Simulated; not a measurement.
# Cl2O4H4Nd2, a composed functional +U: a self-consistent calculation at fixed positions

Program: an electronic-structure code (development build), plane waves with its own PAW datasets. The cell matches entry 1529703 of the Crystallography Open Database, at 1.002 times its volume per atom.

## Input

Lengths are in Å, energies in eV and positions fractional. Keys for the starting density, mixing and convergence are left out.

```yaml
crystal:
  lattice:
    - [6.21749601, 0.0, 0.0]
    - [0.0, 3.87880485, 0.0]
    - [-2.68683291, 0.0, 6.27489752]
  atoms:
    - { symbol: Cl, position: [0.2446, 0.75, 0.4419] }
    - { symbol: Cl, position: [0.7554, 0.25, 0.5581] }
    - { symbol: O, position: [0.5653, 0.75, 0.1642] }
    - { symbol: O, position: [0.4347, 0.25, 0.8358] }
    - { symbol: H, position: [0.698, 0.75, 0.294] }
    - { symbol: H, position: [0.302, 0.25, 0.706] }
    - { symbol: Nd, position: [0.3102, 0.25, 0.1344] }
    - { symbol: Nd, position: [0.6898, 0.75, 0.8656] }
    - { symbol: O, position: [0.1044, 0.75, 0.916] }
    - { symbol: O, position: [0.8956, 0.25, 0.084] }
    - { symbol: H, position: [0.126, 0.75, 0.772] }
    - { symbol: H, position: [0.874, 0.25, 0.228] }
kpoints:
  mp_grid: { grid: [3, 5, 3], shift: [0.0, 0.0, 0.0] }
magnetization:
  spin_polarized: true
scf:
  occupations: { method: gaussian, width: 0.0105 }
hamiltonian:
  pseudopotentials: { kind: paw }
  xc:
    exchange: { pbe: { weight: 1.0, kappa: 0.677, mu: 0.1141 } }
    correlation: { pbe: 1.0 }
  hubbard:
    projectors: all-electron-ortho-atomic
    sites: [{ species: Nd, l: f, u_eff: 2.53 }]
basis:
  ecutwfc: 420
```

## Result

- Free energy: -18844.3264 eV per cell, -1570.3605 eV per atom (its zero depends on the PAW datasets)
- Energy extrapolated to zero smearing: -18844.3264 eV per cell
- Valence electrons: 70
- k-points at the start of the run: 23 (the crystal's symmetry wasn't imposed)
- Spin: collinear
- Total spin moment of the cell: about 6.0 μB

Electrons near each atom are the smooth valence density's integral over a sphere (radii in Å: Cl 1.28, O 0.95, H 0.66, Nd 1.40). The spheres may overlap, only waves up to 11 Å⁻¹ are summed, and the values aren't ionic charges. The spin moments are the program's own, from other spheres that don't overlap.

| Atom | Electrons | Spin moment, μB |
|---|---|---|
| Cl 1 | 6.21 | -0.01 |
| Cl 2 | 6.21 | -0.01 |
| O 3 | 5.87 | -0.01 |
| O 4 | 5.87 | -0.01 |
| H 5 | 1.11 | 0.00 |
| H 6 | 1.11 | 0.00 |
| Nd 7 | 11.41 | 2.91 |
| Nd 8 | 11.41 | 2.91 |
| O 9 | 5.77 | -0.01 |
| O 10 | 5.77 | -0.01 |
| H 11 | 0.87 | 0.00 |
| H 12 | 0.87 | 0.00 |

Long-wave Fourier components of the smooth valence density, as its integral over the cell times exp(-iG·r), in electrons:

| h k l | d, Å | Re | Im |
|---|---|---|---|
| 0 0 1 | 6.275 | 19.2 | 0.00 |
| 1 0 0 | 5.716 | -8.46 | 0.00 |
| 1 0 -1 | 5.419 | 6.19 | 0.00 |
| 1 0 1 | 3.582 | -7.58 | 0.00 |
| 1 0 -2 | 3.365 | 8.40 | 0.00 |
| 0 1 1 | 3.299 | -4.61 | -0.01 |
| 0 1 -1 | 3.299 | 4.61 | 0.01 |
| 1 1 0 | 3.209 | -3.71 | -0.01 |
| 1 -1 0 | 3.209 | 3.71 | -0.01 |
| 1 1 -1 | 3.154 | -3.95 | 0.00 |
| 1 -1 -1 | 3.154 | 3.95 | 0.00 |
| 0 0 2 | 3.137 | 2.28 | 0.00 |
| 2 0 -1 | 3.102 | -0.07 | 0.00 |
| 2 0 0 | 2.858 | -7.89 | 0.00 |

This state isn't known to be the ground state. An open f shell has many self-consistent states, and a run often ends in a higher one.
